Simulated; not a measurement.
# Os2Sb2La, PBE: a self-consistent calculation at fixed positions

Program: an electronic-structure code (development build), plane waves with its own PAW datasets. The cell is a known structure type with other elements put in, at an estimated volume. It was generated, and needn't be a real material.

## Input

Lengths are in Å, energies in eV and positions fractional. Keys for the starting density, mixing and convergence are left out.

```yaml
crystal:
  lattice:
    - [0.0, 4.630112, 0.0]
    - [4.630112, 0.0, 0.0]
    - [2.315056, 2.315056, -5.546267]
  atoms:
    - { symbol: Os, position: [0.75, 0.25, 0.5], spin: 2, spin_axis: [-0.94541, -0.23824, -0.22234] }
    - { symbol: Os, position: [0.25, 0.75, 0.5], spin: 2, spin_axis: [-0.12312, -0.39146, -0.91192] }
    - { symbol: Sb, position: [0.375, 0.375, 0.25] }
    - { symbol: Sb, position: [0.625, 0.625, 0.75] }
    - { symbol: La, position: [0.0, 0.0, 0.0] }
kpoints:
  mp_grid: { grid: [4, 4, 3], shift: [0.0, 0.0, 0.5] }
magnetization:
  noncollinear: true
  spin_orbit: false
scf:
  occupations: { method: fermi_dirac }
hamiltonian:
  pseudopotentials: { kind: paw }
  xc: pbe
basis:
  ecutwfc: 420
```

## Result

- Free energy: -41988.3290 eV per cell, -8397.6658 eV per atom (its zero depends on the PAW datasets)
- Energy extrapolated to zero smearing: -41988.2850 eV per cell
- Valence electrons: 73
- k-points at the start of the run: 17
- Spin: spinor wavefunctions, with every site's spin moment under 0.01 μB

Electrons near each atom are the smooth valence density's integral over a sphere (radii in Å: Os 1.40, Sb 1.40, La 1.40). The spheres may overlap, only waves up to 11 Å⁻¹ are summed, and the values aren't ionic charges.

| Atom | Electrons |
|---|---|
| Os 1 | 14.71 |
| Os 2 | 14.71 |
| Sb 3 | 13.33 |
| Sb 4 | 13.33 |
| La 5 | 8.12 |

Long-wave Fourier components of the smooth valence density, as its integral over the cell times exp(-iG·r), in electrons:

| h k l | d, Å | Re | Im |
|---|---|---|---|
| 0 0 1 | 5.546 | -19.1 | 0.00 |
| 0 1 0 | 4.273 | -9.48 | 0.00 |
| 0 1 1 | 4.273 | -9.48 | 0.00 |
| 1 0 0 | 4.273 | -9.48 | 0.00 |
| 1 0 1 | 4.273 | -9.48 | 0.00 |
| 1 1 1 | 3.274 | 3.64 | 0.00 |
| 1 -1 0 | 3.274 | 3.64 | 0.00 |
| 0 1 2 | 2.889 | 15.8 | 0.00 |
| 0 1 -1 | 2.889 | 15.8 | 0.00 |
| 1 0 2 | 2.889 | 15.8 | 0.00 |
| 1 0 -1 | 2.889 | 15.8 | 0.00 |
| 1 1 0 | 2.819 | 20.5 | 0.00 |
| 1 1 2 | 2.819 | 20.5 | 0.00 |
| 1 -1 1 | 2.819 | 20.5 | 0.00 |

This state isn't known to be the ground state.
